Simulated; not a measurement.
# Au2, PBE: a self-consistent calculation at fixed positions

Program: an electronic-structure code (development build), plane waves with its own PAW datasets. The cell is a known structure type with other elements put in, at an estimated volume. It was generated, and needn't be a real material.

## Input

Lengths are in Å, energies in eV and positions fractional. Keys for the starting density, mixing and convergence are left out.

```yaml
crystal:
  lattice:
    - [1.603301, 2.776994, 0.0]
    - [-1.603301, 2.776994, 0.0]
    - [0.0, 0.0, 5.035021]
  atoms:
    - { symbol: Au, position: [0.33333, 0.33334, 0.25] }
    - { symbol: Au, position: [0.66666, 0.66667, 0.75] }
kpoints:
  mp_grid: { grid: [6, 6, 4], shift: [0.0, 0.0, 0.0] }
magnetization:
  spin_polarized: false
scf:
  occupations: { method: gaussian, width: 0.0107 }
  lower_state_search: "off"
hamiltonian:
  pseudopotentials: { kind: paw }
  xc: pbe
basis:
  ecutwfc: 420
```

## Result

- Free energy: -26298.0723 eV per cell, -13149.0362 eV per atom (its zero depends on the PAW datasets)
- Energy extrapolated to zero smearing: -26298.0722 eV per cell
- Valence electrons: 38
- k-points at the start of the run: 21
- Spin: not polarised

Electrons near each atom are the smooth valence density's integral over a sphere (radii in Å: Au 1.40). The spheres may overlap, only waves up to 11 Å⁻¹ are summed, and the values aren't ionic charges.

| Atom | Electrons |
|---|---|
| Au 1 | 17.58 |
| Au 2 | 17.58 |

Long-wave Fourier components of the smooth valence density, as its integral over the cell times exp(-iG·r), in electrons:

| h k l | d, Å | Re | Im |
|---|---|---|---|
| 0 1 0 | 2.777 | -10.9 | 0.00 |
| 1 0 0 | 2.777 | -10.9 | 0.00 |
| 1 1 0 | 2.777 | -10.9 | 0.00 |
| 0 0 2 | 2.518 | -19.6 | 0.00 |
| 0 1 1 | 2.432 | -16.3 | 0.00 |
| 0 1 -1 | 2.432 | 16.3 | 0.00 |
| 1 0 1 | 2.432 | -16.3 | 0.00 |
| 1 0 -1 | 2.432 | 16.3 | 0.00 |
| 1 1 1 | 2.432 | 16.3 | 0.00 |
| 1 1 -1 | 2.432 | -16.3 | 0.00 |
| 0 1 2 | 1.865 | 6.28 | 0.00 |
| 0 1 -2 | 1.865 | 6.28 | 0.00 |
| 1 0 2 | 1.865 | 6.28 | 0.00 |
| 1 0 -2 | 1.865 | 6.28 | 0.00 |

This state isn't known to be the ground state.
